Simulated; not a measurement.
# Ce2C3B4, PBE: a self-consistent calculation at fixed positions

Program: an electronic-structure code (development build), plane waves with its own PAW datasets. The cell is a crystal's, with a point defect. It was generated, and needn't be a real material.

## Input

Lengths are in Å, energies in eV and positions fractional. Keys for the starting density, mixing and convergence are left out.

```yaml
crystal:
  lattice:
    - [5.607594, 0.007655, 0.015096]
    - [0.007655, 5.168851, 0.077298]
    - [0.010755, 0.05507, 3.889173]
  atoms:
    - { symbol: Ce, position: [0.976024, 0.969153, 0.046596] }
    - { symbol: Ce, position: [0.463742, 0.473123, 0.982255] }
    - { symbol: C, position: [0.167156, 0.687881, 0.466138] }
    - { symbol: C, position: [0.869585, 0.355602, 0.491416] }
    - { symbol: C, position: [0.647412, 0.832026, 0.481806] }
    - { symbol: B, position: [0.351451, 0.839683, 0.538113] }
    - { symbol: B, position: [0.133884, 0.342083, 0.47949] }
    - { symbol: B, position: [0.617076, 0.140402, 0.458334] }
    - { symbol: B, position: [0.875426, 0.607509, 0.532447] }
kpoints:
  mp_grid: { grid: [3, 4, 5], shift: [0.5, 0.5, 0.5] }
magnetization:
  spin_polarized: false
scf:
  occupations: { method: fermi_dirac }
  lower_state_search: "off"
hamiltonian:
  pseudopotentials: { kind: paw }
  xc: pbe
basis:
  ecutwfc: 420
```

## Result

- Free energy: -14525.2925 eV per cell, -1613.9214 eV per atom (its zero depends on the PAW datasets)
- Energy extrapolated to zero smearing: -14525.1259 eV per cell
- Valence electrons: 48
- k-points at the start of the run: 30
- Spin: not polarised

Electrons near each atom are the smooth valence density's integral over a sphere (radii in Å: Ce 1.40, C 1.06, B 1.15). The spheres may overlap, only waves up to 11 Å⁻¹ are summed, and the values aren't ionic charges.

| Atom | Electrons |
|---|---|
| Ce 1 | 9.45 |
| Ce 2 | 9.40 |
| C 3 | 4.36 |
| C 4 | 4.45 |
| C 5 | 4.02 |
| B 6 | 3.63 |
| B 7 | 3.24 |
| B 8 | 3.03 |
| B 9 | 3.96 |

Long-wave Fourier components of the smooth valence density, as its integral over the cell times exp(-iG·r), in electrons:

| h k l | d, Å | Re | Im |
|---|---|---|---|
| 1 0 0 | 5.607 | 2.20 | 1.17 |
| 0 1 0 | 5.167 | -2.11 | 3.18 |
| 0 0 1 | 3.888 | -3.32 | -2.27 |
| 1 1 0 | 3.805 | 8.39 | 3.37 |
| 1 -1 0 | 3.795 | 4.80 | 2.45 |
| 1 0 1 | 3.203 | -1.28 | -3.92 |
| 1 0 -1 | 3.187 | -2.08 | 0.22 |
| 0 1 1 | 3.151 | 1.40 | -4.16 |
| 0 1 -1 | 3.064 | 1.34 | -0.16 |
| 2 0 0 | 2.804 | 5.05 | 1.18 |
| 1 1 1 | 2.754 | 10.5 | 3.04 |
| 1 -1 -1 | 2.740 | 12.6 | -1.35 |
| 1 -1 1 | 2.692 | 13.0 | -1.83 |
| 1 1 -1 | 2.686 | 7.87 | 4.24 |

This state isn't known to be the ground state.
